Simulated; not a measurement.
# Li2Co2F8, r2SCAN: a self-consistent calculation at fixed positions

Program: an electronic-structure code (development build), plane waves with its own PAW datasets. The cell is a slab in vacuum. It was generated, and needn't be a real material.

## Input

Lengths are in Å, energies in eV and positions fractional. Keys for the starting density, mixing and convergence are left out.

```yaml
crystal:
  lattice:
    - [5.515032, 0.0, 0.0]
    - [-2.383896, 10.766623, 0.0]
    - [0.0, 0.0, 11.45016]
  atoms:
    - { symbol: Li, position: [0.394309, 0.735671, 0.150088] }
    - { symbol: Li, position: [0.434473, 0.424917, 0.054621] }
    - { symbol: Co, position: [0.976056, 0.937003, 0.038665] }
    - { symbol: Co, position: [0.851996, 0.229266, 0.155008] }
    - { symbol: F, position: [0.729821, 0.377257, 0.142599] }
    - { symbol: F, position: [0.04239, 0.603804, 0.125475] }
    - { symbol: F, position: [0.027318, 0.081778, 0.130779] }
    - { symbol: F, position: [0.745372, 0.879447, 0.158086] }
    - { symbol: F, position: [0.217591, 0.340531, 0.136091] }
    - { symbol: F, position: [0.500305, 0.590918, 0.151841] }
    - { symbol: F, position: [0.586197, 0.146318, 0.123232] }
    - { symbol: F, position: [0.219647, 0.874989, 0.116737] }
kpoints:
  mp_grid: { grid: [4, 2, 1], shift: [0.5, 0.0, 0.0] }
magnetization:
  spin_polarized: false
scf:
  occupations: { method: fermi_dirac }
  lower_state_search: "off"
hamiltonian:
  pseudopotentials: { kind: paw }
  xc: r2scan
basis:
  ecutwfc: 500
```

## Result

- Free energy: -17144.2045 eV per cell, -1428.6837 eV per atom (its zero depends on the PAW datasets)
- Energy extrapolated to zero smearing: -17143.9706 eV per cell
- Valence electrons: 96
- k-points at the start of the run: 4
- Spin: not polarised

Electrons near each atom are the smooth valence density's integral over a sphere (radii in Å: Li 1.40, Co 1.39, F 0.96). The spheres may overlap, only waves up to 11 Å⁻¹ are summed, and the values aren't ionic charges.

| Atom | Electrons |
|---|---|
| Li 1 | 3.11 |
| Li 2 | 3.70 |
| Co 3 | 16.53 |
| Co 4 | 17.37 |
| F 5 | 6.64 |
| F 6 | 6.48 |
| F 7 | 6.67 |
| F 8 | 6.63 |
| F 9 | 6.68 |
| F 10 | 6.59 |
| F 11 | 6.80 |
| F 12 | 6.66 |

Long-wave Fourier components of the smooth valence density, as its integral over the cell times exp(-iG·r), in electrons:

| h k l | d, Å | Re | Im |
|---|---|---|---|
| 0 0 1 | 11.450 | 65.7 | -62.8 |
| 0 1 0 | 10.767 | 14.3 | -10.3 |
| 0 1 1 | 7.844 | 2.59 | -7.84 |
| 0 1 -1 | 7.844 | 24.5 | -0.58 |
| 0 0 2 | 5.725 | 1.73 | -77.3 |
| 1 0 0 | 5.385 | 21.9 | 12.5 |
| 0 2 0 | 5.383 | -0.84 | 9.48 |
| 1 -1 0 | 5.296 | 5.73 | 8.07 |
| 0 1 2 | 5.055 | -0.25 | 1.46 |
| 0 1 -2 | 5.055 | 23.1 | 15.0 |
| 1 0 1 | 4.873 | 28.6 | -3.45 |
| 1 0 -1 | 4.873 | 7.73 | 15.6 |
| 0 2 1 | 4.872 | 5.54 | 16.7 |
| 0 2 -1 | 4.872 | 2.83 | 2.25 |

This state isn't known to be the ground state.
